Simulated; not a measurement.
# Cl2O8Cu4As2, a composed functional: a self-consistent calculation at fixed positions

Program: an electronic-structure code (development build), plane waves with its own PAW datasets. The cell is strained, with displaced atoms. It was generated, and needn't be a real material.

## Input

Lengths are in Å, energies in eV and positions fractional. Keys for the starting density, mixing and convergence are left out.

```yaml
crystal:
  lattice:
    - [6.87303, 0.02166, 0.014132]
    - [0.020753, 6.620364, -0.046927]
    - [-0.086158, -0.035401, 4.948526]
  atoms:
    - { symbol: Cl, position: [0.241001, 0.246667, 0.840115] }
    - { symbol: Cl, position: [0.756859, 0.757684, 0.150392] }
    - { symbol: O, position: [0.194201, 0.555879, 0.31142] }
    - { symbol: O, position: [0.806452, 0.050291, 0.705501] }
    - { symbol: O, position: [0.800914, 0.447544, 0.68946] }
    - { symbol: O, position: [0.200495, 0.939697, 0.307437] }
    - { symbol: Cu, position: [0.999725, 0.009728, 0.995894] }
    - { symbol: Cu, position: [0.990683, 0.509092, 0.004533] }
    - { symbol: O, position: [0.445445, 0.760152, 0.665161] }
    - { symbol: O, position: [0.556825, 0.252465, 0.329283] }
    - { symbol: O, position: [0.071356, 0.750724, 0.756074] }
    - { symbol: O, position: [0.93533, 0.249405, 0.245243] }
    - { symbol: Cu, position: [0.281429, 0.237822, 0.356651] }
    - { symbol: Cu, position: [0.73309, 0.747158, 0.650854] }
    - { symbol: As, position: [0.245653, 0.758452, 0.503039] }
    - { symbol: As, position: [0.752671, 0.247299, 0.504679] }
kpoints:
  mp_grid: { grid: [3, 3, 4], shift: [0.0, 0.5, 0.0] }
magnetization:
  spin_polarized: false
scf:
  occupations: { method: fermi_dirac, width: 0.0551 }
  lower_state_search: "off"
hamiltonian:
  pseudopotentials: { kind: paw }
  xc: { exchange: r2scan, correlation: pbe }
basis:
  ecutwfc: 500
```

## Result

- Free energy: -42959.4736 eV per cell, -2684.9671 eV per atom (its zero depends on the PAW datasets)
- Energy extrapolated to zero smearing: -42959.3972 eV per cell
- Valence electrons: 168
- k-points at the start of the run: 19
- Spin: not polarised

Electrons near each atom are the smooth valence density's integral over a sphere (radii in Å: Cl 1.28, O 0.95, Cu 1.40, As 1.40). The spheres may overlap, only waves up to 11 Å⁻¹ are summed, and the values aren't ionic charges.

| Atom | Electrons |
|---|---|
| Cl 1 | 6.30 |
| Cl 2 | 6.32 |
| O 3 | 5.83 |
| O 4 | 5.84 |
| O 5 | 5.89 |
| O 6 | 5.96 |
| Cu 7 | 18.59 |
| Cu 8 | 18.44 |
| O 9 | 5.92 |
| O 10 | 5.92 |
| O 11 | 5.76 |
| O 12 | 5.71 |
| Cu 13 | 18.47 |
| Cu 14 | 18.45 |
| As 15 | 17.57 |
| As 16 | 17.02 |

Long-wave Fourier components of the smooth valence density, as its integral over the cell times exp(-iG·r), in electrons:

| h k l | d, Å | Re | Im |
|---|---|---|---|
| 1 0 0 | 6.872 | 38.4 | 1.11 |
| 0 1 0 | 6.620 | 2.65 | 0.44 |
| 0 0 1 | 4.948 | -17.5 | 1.26 |
| 1 1 0 | 4.782 | -4.66 | -1.51 |
| 1 -1 0 | 4.753 | 3.84 | -4.45 |
| 1 0 -1 | 4.045 | 65.8 | 0.91 |
| 0 1 -1 | 3.991 | 29.4 | 0.21 |
| 1 0 1 | 3.987 | 8.97 | 3.26 |
| 0 1 1 | 3.937 | -30.8 | 0.51 |
| 1 1 -1 | 3.475 | -15.6 | -0.72 |
| 2 0 0 | 3.436 | -29.2 | 3.89 |
| 1 -1 -1 | 3.429 | 17.4 | 0.31 |
| 1 -1 1 | 3.427 | 5.81 | 3.40 |
| 1 1 1 | 3.403 | -5.91 | 0.44 |

This state isn't known to be the ground state.
